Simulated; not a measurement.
# Si6Nb3, PBE: a self-consistent calculation at fixed positions

Program: an electronic-structure code (development build), plane waves with its own PAW datasets. The cell matches entry 1539276 of the Crystallography Open Database, at 1.001 times its volume per atom.

## Input

Lengths are in Å, energies in eV and positions fractional. Keys for the starting density, mixing and convergence are left out.

```yaml
crystal:
  lattice:
    - [4.79504782, 0.0, 0.0]
    - [-2.39752391, 4.15263744, 0.0]
    - [0.0, 0.0, 6.59044015]
  atoms:
    - { symbol: Si, position: [0.167, 0.334, 0.0] }
    - { symbol: Si, position: [0.833, 0.167, 0.66667] }
    - { symbol: Si, position: [0.666, 0.833, 0.33333] }
    - { symbol: Si, position: [0.833, 0.666, 0.0] }
    - { symbol: Si, position: [0.167, 0.833, 0.66667] }
    - { symbol: Si, position: [0.334, 0.167, 0.33333] }
    - { symbol: Nb, position: [0.5, 0.0, 0.0] }
    - { symbol: Nb, position: [0.5, 0.5, 0.66667] }
    - { symbol: Nb, position: [0.0, 0.5, 0.33333] }
kpoints:
  mp_grid: { grid: [4, 4, 3], shift: [0.0, 0.0, 0.5] }
magnetization:
  spin_polarized: false
scf:
  occupations: { method: fermi_dirac }
hamiltonian:
  pseudopotentials: { kind: paw }
  xc: pbe
basis:
  ecutwfc: 420
```

## Result

- Free energy: -17476.6979 eV per cell, -1941.8553 eV per atom (its zero depends on the PAW datasets)
- Energy extrapolated to zero smearing: -17476.6497 eV per cell
- Valence electrons: 63
- k-points at the start of the run: 8
- Spin: not polarised

Electrons near each atom are the smooth valence density's integral over a sphere (radii in Å: Si 1.40, Nb 1.40). The spheres may overlap, only waves up to 11 Å⁻¹ are summed, and the values aren't ionic charges.

| Atom | Electrons |
|---|---|
| Si 1 | 3.64 |
| Si 2 | 3.64 |
| Si 3 | 3.64 |
| Si 4 | 3.64 |
| Si 5 | 3.64 |
| Si 6 | 3.64 |
| Nb 7 | 11.63 |
| Nb 8 | 11.63 |
| Nb 9 | 11.63 |

Long-wave Fourier components of the smooth valence density, as its integral over the cell times exp(-iG·r), in electrons:

| h k l | d, Å | Re | Im |
|---|---|---|---|
| 0 1 0 | 4.153 | -7.01 | 0.00 |
| 1 0 0 | 4.153 | -7.01 | 0.00 |
| 1 -1 0 | 4.153 | -7.01 | 0.00 |
| 0 1 1 | 3.513 | 12.9 | 0.00 |
| 0 1 -1 | 3.513 | 12.9 | 0.00 |
| 1 0 1 | 3.513 | -6.43 | -11.1 |
| 1 0 -1 | 3.513 | -6.43 | 11.1 |
| 1 -1 1 | 3.513 | -6.43 | 11.1 |
| 1 -1 -1 | 3.513 | -6.43 | -11.1 |
| 0 1 2 | 2.581 | 10.0 | 0.00 |
| 0 1 -2 | 2.581 | 10.0 | 0.00 |
| 1 0 2 | 2.581 | -5.00 | 8.66 |
| 1 0 -2 | 2.581 | -5.00 | -8.66 |
| 1 -1 2 | 2.581 | -5.00 | -8.66 |

This state isn't known to be the ground state.
